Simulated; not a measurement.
# Ti2Si2Cd2, r2SCAN: a self-consistent calculation at fixed positions

Program: an electronic-structure code (development build), plane waves with its own PAW datasets. The cell is a known structure type with other elements put in, then strained and with its atoms displaced. It was generated, and needn't be a real material.

## Input

Lengths are in Å, energies in eV and positions fractional. Keys for the starting density, mixing and convergence are left out.

```yaml
crystal:
  lattice:
    - [4.006509, 0.059386, 0.065023]
    - [0.059386, 3.971751, 0.081235]
    - [0.12238, 0.152892, 7.383695]
  atoms:
    - { symbol: Ti, position: [0.763663, 0.260266, 0.000867] }
    - { symbol: Ti, position: [0.238357, 0.741449, 0.002311] }
    - { symbol: Si, position: [0.269302, 0.253153, 0.232567] }
    - { symbol: Si, position: [0.746719, 0.764073, 0.771081] }
    - { symbol: Cd, position: [0.231785, 0.249719, 0.655439] }
    - { symbol: Cd, position: [0.750731, 0.739616, 0.344695] }
kpoints:
  mp_grid: { grid: [5, 5, 3], shift: [0.0, 0.0, 0.0] }
magnetization:
  spin_polarized: false
scf:
  occupations: { method: fermi_dirac }
  lower_state_search: "off"
hamiltonian:
  pseudopotentials: { kind: paw }
  xc: r2scan
basis:
  ecutwfc: 500
```

## Result

- Free energy: -22823.6068 eV per cell, -3803.9345 eV per atom (its zero depends on the PAW datasets)
- Energy extrapolated to zero smearing: -22823.5380 eV per cell
- Valence electrons: 72
- k-points at the start of the run: 38
- Spin: not polarised

Electrons near each atom are the smooth valence density's integral over a sphere (radii in Å: Ti 1.40, Si 1.40, Cd 1.40). The spheres may overlap, only waves up to 11 Å⁻¹ are summed, and the values aren't ionic charges.

| Atom | Electrons |
|---|---|
| Ti 1 | 10.99 |
| Ti 2 | 10.99 |
| Si 3 | 3.38 |
| Si 4 | 3.38 |
| Cd 5 | 18.66 |
| Cd 6 | 18.66 |

Long-wave Fourier components of the smooth valence density, as its integral over the cell times exp(-iG·r), in electrons:

| h k l | d, Å | Re | Im |
|---|---|---|---|
| 0 0 1 | 7.376 | 1.85 | -0.22 |
| 1 0 0 | 4.004 | 3.00 | 0.11 |
| 0 1 0 | 3.968 | -1.92 | -0.04 |
| 0 0 2 | 3.688 | 2.18 | -0.25 |
| 1 0 1 | 3.567 | 21.6 | 1.48 |
| 0 1 1 | 3.555 | 21.0 | 1.06 |
| 1 0 -1 | 3.473 | -20.8 | -1.51 |
| 0 1 -1 | 3.437 | -21.7 | -0.94 |
| 1 1 0 | 2.860 | -14.0 | -2.25 |
| 1 -1 0 | 2.779 | 13.5 | 0.56 |
| 0 1 2 | 2.758 | -24.4 | -0.69 |
| 1 0 2 | 2.757 | -23.4 | -1.30 |
| 1 1 1 | 2.714 | 27.5 | 1.03 |
| 1 0 -2 | 2.671 | 24.0 | 1.24 |

This state isn't known to be the ground state.
